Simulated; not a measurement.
# BaTiO3, PBE0: a self-consistent calculation at fixed positions

Program: an electronic-structure code (development build), plane waves with its own PAW datasets. The cell matches entry 9014492 of the Crystallography Open Database, at 1.012 times its volume per atom.

## Input

Lengths are in Å, energies in eV and positions fractional. Keys for the starting density, mixing and convergence are left out.

```yaml
crystal:
  lattice:
    - [-3.99857413, 0.0, 0.0]
    - [0.0, -2.84848711, 2.85857691]
    - [0.0, 2.84848711, 2.85857691]
  atoms:
    - { symbol: Ba, position: [0.0, 0.0, 0.0], spin: 0.0 }
    - { symbol: Ti, position: [0.5, 0.517, 0.517], spin: 1.0 }
    - { symbol: O, position: [0.0, 0.489, 0.489], spin: 0.0 }
    - { symbol: O, position: [0.5, 0.99233, 0.50453], spin: 0.0 }
    - { symbol: O, position: [0.5, 0.50453, 0.99233], spin: 0.0 }
kpoints:
  mp_grid: { grid: [3, 3, 3], shift: [0, 0, 0] }
magnetization:
  spin_polarized: true
scf:
  occupations: { method: fermi_dirac }
hamiltonian:
  pseudopotentials: { kind: paw }
  xc: pbe0
basis:
  ecutwfc: 420
```

## Result

The hybrid ran on the mesh above. Its free energy and density were then corrected to a 5×5×5 mesh, by adding the change that a PBE run showed between the two meshes.

- Free energy: -10162.9328 eV per cell, -2032.5866 eV per atom (its zero depends on the PAW datasets)
- Valence electrons: 40
- k-points at the start of the run: 8
- Spin: collinear, with every site's spin moment under 0.01 μB

Electrons near each atom are the smooth valence density's integral over a sphere (radii in Å: Ba 1.40, Ti 1.40, O 0.95). The spheres may overlap, only waves up to 11 Å⁻¹ are summed, and the values aren't ionic charges.

| Atom | Electrons |
|---|---|
| Ba 1 | 7.43 |
| Ti 2 | 11.59 |
| O 3 | 5.74 |
| O 4 | 5.74 |
| O 5 | 5.74 |

Long-wave Fourier components of the smooth valence density, as its integral over the cell times exp(-iG·r), in electrons:

| h k l | d, Å | Re | Im |
|---|---|---|---|
| 0 0 1 | 4.035 | -8.43 | 0.97 |
| 0 1 0 | 4.035 | -8.43 | 0.97 |
| 1 0 0 | 3.999 | -8.47 | 0.00 |
| 0 1 1 | 2.859 | 5.31 | -1.05 |
| 0 1 -1 | 2.849 | 5.50 | 0.00 |
| 1 0 1 | 2.840 | 5.43 | -1.39 |
| 1 0 -1 | 2.840 | 5.43 | 1.39 |
| 1 1 0 | 2.840 | 5.43 | -1.39 |
| 1 -1 0 | 2.840 | 5.43 | 1.39 |
| 1 1 1 | 2.325 | 7.33 | 1.88 |
| 1 -1 -1 | 2.325 | 7.33 | -1.88 |
| 1 1 -1 | 2.320 | 7.18 | 0.00 |
| 1 -1 1 | 2.320 | 7.18 | 0.00 |
| 0 0 2 | 2.018 | 14.8 | -0.44 |

This state isn't known to be the ground state. A hybrid can settle in a wrong state on a partly filled d or f shell, so these values are doubtful.
